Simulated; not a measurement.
# Au6In2, r2SCAN: a self-consistent calculation at fixed positions

Program: an electronic-structure code (development build), plane waves with its own PAW datasets. The cell is strained, with displaced atoms. It was generated, and needn't be a real material.

## Input

Lengths are in Å, energies in eV and positions fractional. Keys for the starting density, mixing and convergence are left out.

```yaml
crystal:
  lattice:
    - [5.870847, -0.000865, 0.079397]
    - [-0.0007, 4.782589, 0.027319]
    - [0.069973, 0.029748, 5.211245]
  atoms:
    - { symbol: Au, position: [0.993323, 0.491298, 0.663349] }
    - { symbol: Au, position: [0.518646, 0.025645, 0.330395] }
    - { symbol: In, position: [0.983685, 0.973656, 0.323344] }
    - { symbol: In, position: [0.465785, 0.523947, 0.70819] }
    - { symbol: Au, position: [0.240419, 0.970969, 0.827396] }
    - { symbol: Au, position: [0.791005, 0.982266, 0.817337] }
    - { symbol: Au, position: [0.757137, 0.47744, 0.154084] }
    - { symbol: Au, position: [0.288185, 0.496298, 0.171192] }
kpoints:
  mp_grid: { grid: [3, 4, 4], shift: [0.5, 0.5, 0.0] }
magnetization:
  spin_polarized: false
scf:
  occupations: { method: fermi_dirac, width: 0.0729 }
  lower_state_search: "off"
hamiltonian:
  pseudopotentials: { kind: paw }
  xc: r2scan
basis:
  ecutwfc: 500
```

## Result

- Free energy: -90204.7344 eV per cell, -11275.5918 eV per atom (its zero depends on the PAW datasets)
- Energy extrapolated to zero smearing: -90204.7004 eV per cell
- Valence electrons: 140
- k-points at the start of the run: 24
- Spin: not polarised

Electrons near each atom are the smooth valence density's integral over a sphere (radii in Å: Au 1.40, In 1.40). The spheres may overlap, only waves up to 11 Å⁻¹ are summed, and the values aren't ionic charges.

| Atom | Electrons |
|---|---|
| Au 1 | 17.93 |
| Au 2 | 17.89 |
| In 3 | 11.49 |
| In 4 | 11.55 |
| Au 5 | 17.97 |
| Au 6 | 17.96 |
| Au 7 | 17.92 |
| Au 8 | 17.94 |

Long-wave Fourier components of the smooth valence density, as its integral over the cell times exp(-iG·r), in electrons:

| h k l | d, Å | Re | Im |
|---|---|---|---|
| 1 0 0 | 5.869 | 2.32 | 1.36 |
| 0 0 1 | 5.210 | 7.30 | 1.89 |
| 0 1 0 | 4.782 | -0.40 | 1.85 |
| 1 0 1 | 3.949 | 1.64 | 13.6 |
| 1 0 -1 | 3.845 | -4.82 | -14.5 |
| 1 -1 0 | 3.708 | -6.08 | 1.14 |
| 1 1 0 | 3.707 | 0.06 | 5.38 |
| 0 1 1 | 3.543 | -9.86 | 8.60 |
| 0 1 -1 | 3.503 | 3.23 | -6.59 |
| 1 1 1 | 3.058 | 15.5 | -2.24 |
| 1 -1 1 | 3.033 | 5.12 | -0.45 |
| 1 -1 -1 | 3.010 | 10.8 | -4.41 |
| 1 1 -1 | 2.984 | 5.15 | -5.25 |
| 2 0 0 | 2.935 | -6.50 | 13.6 |

This state isn't known to be the ground state.
